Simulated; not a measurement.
# Eu2Ga4, PBE: a self-consistent calculation at fixed positions

Program: an electronic-structure code (development build), plane waves with its own PAW datasets. The cell is strained, with displaced atoms. It was generated, and needn't be a real material.

## Input

Lengths are in Å, energies in eV and positions fractional. Keys for the starting density, mixing and convergence are left out.

```yaml
crystal:
  lattice:
    - [-2.250824, 3.866912, 3.845403]
    - [4.617013, 0.012067, 0.058126]
    - [2.270629, 3.886151, -3.852563]
  atoms:
    - { symbol: Eu, position: [0.30058, 0.054831, 0.187229] }
    - { symbol: Eu, position: [0.71099, 0.960507, 0.796509] }
    - { symbol: Ga, position: [0.091899, 0.662315, 0.767577] }
    - { symbol: Ga, position: [0.733023, 0.660366, 0.409211] }
    - { symbol: Ga, position: [0.896121, 0.334296, 0.225823] }
    - { symbol: Ga, position: [0.279403, 0.363139, 0.60253] }
kpoints:
  mp_grid: { grid: [4, 5, 4], shift: [0.5, 0.0, 0.0] }
magnetization:
  spin_polarized: false
scf:
  occupations: { method: fermi_dirac, width: 0.019 }
  lower_state_search: "off"
hamiltonian:
  pseudopotentials: { kind: paw }
  xc: pbe
basis:
  ecutwfc: 420
```

## Result

- Free energy: -32654.2905 eV per cell, -5442.3818 eV per atom (its zero depends on the PAW datasets)
- Energy extrapolated to zero smearing: -32654.2632 eV per cell
- Valence electrons: 86
- k-points at the start of the run: 40
- Spin: not polarised

Electrons near each atom are the smooth valence density's integral over a sphere (radii in Å: Eu 1.40, Ga 1.40). The spheres may overlap, only waves up to 11 Å⁻¹ are summed, and the values aren't ionic charges.

| Atom | Electrons |
|---|---|
| Eu 1 | 14.72 |
| Eu 2 | 14.73 |
| Ga 3 | 12.02 |
| Ga 4 | 12.03 |
| Ga 5 | 12.01 |
| Ga 6 | 12.01 |

Long-wave Fourier components of the smooth valence density, as its integral over the cell times exp(-iG·r), in electrons:

| h k l | d, Å | Re | Im |
|---|---|---|---|
| 0 0 1 | 5.488 | -6.51 | 1.25 |
| 1 0 0 | 5.477 | 7.72 | 1.12 |
| 0 1 0 | 4.011 | -0.34 | -0.31 |
| 0 1 1 | 3.975 | 1.62 | -2.77 |
| 1 -1 0 | 3.957 | -0.33 | 0.13 |
| 1 -1 -1 | 3.924 | 2.09 | -1.65 |
| 1 0 -1 | 3.877 | 0.24 | -1.81 |
| 1 0 1 | 3.877 | 4.70 | -0.60 |
| 1 1 0 | 2.804 | -20.8 | 2.30 |
| 0 1 -1 | 2.801 | 24.9 | -1.24 |
| 1 1 1 | 2.792 | -31.3 | -1.06 |
| 1 -1 1 | 2.782 | -29.1 | -0.79 |
| 0 1 2 | 2.765 | -28.1 | 1.80 |
| 2 -1 0 | 2.750 | -28.0 | -0.69 |

This state isn't known to be the ground state.
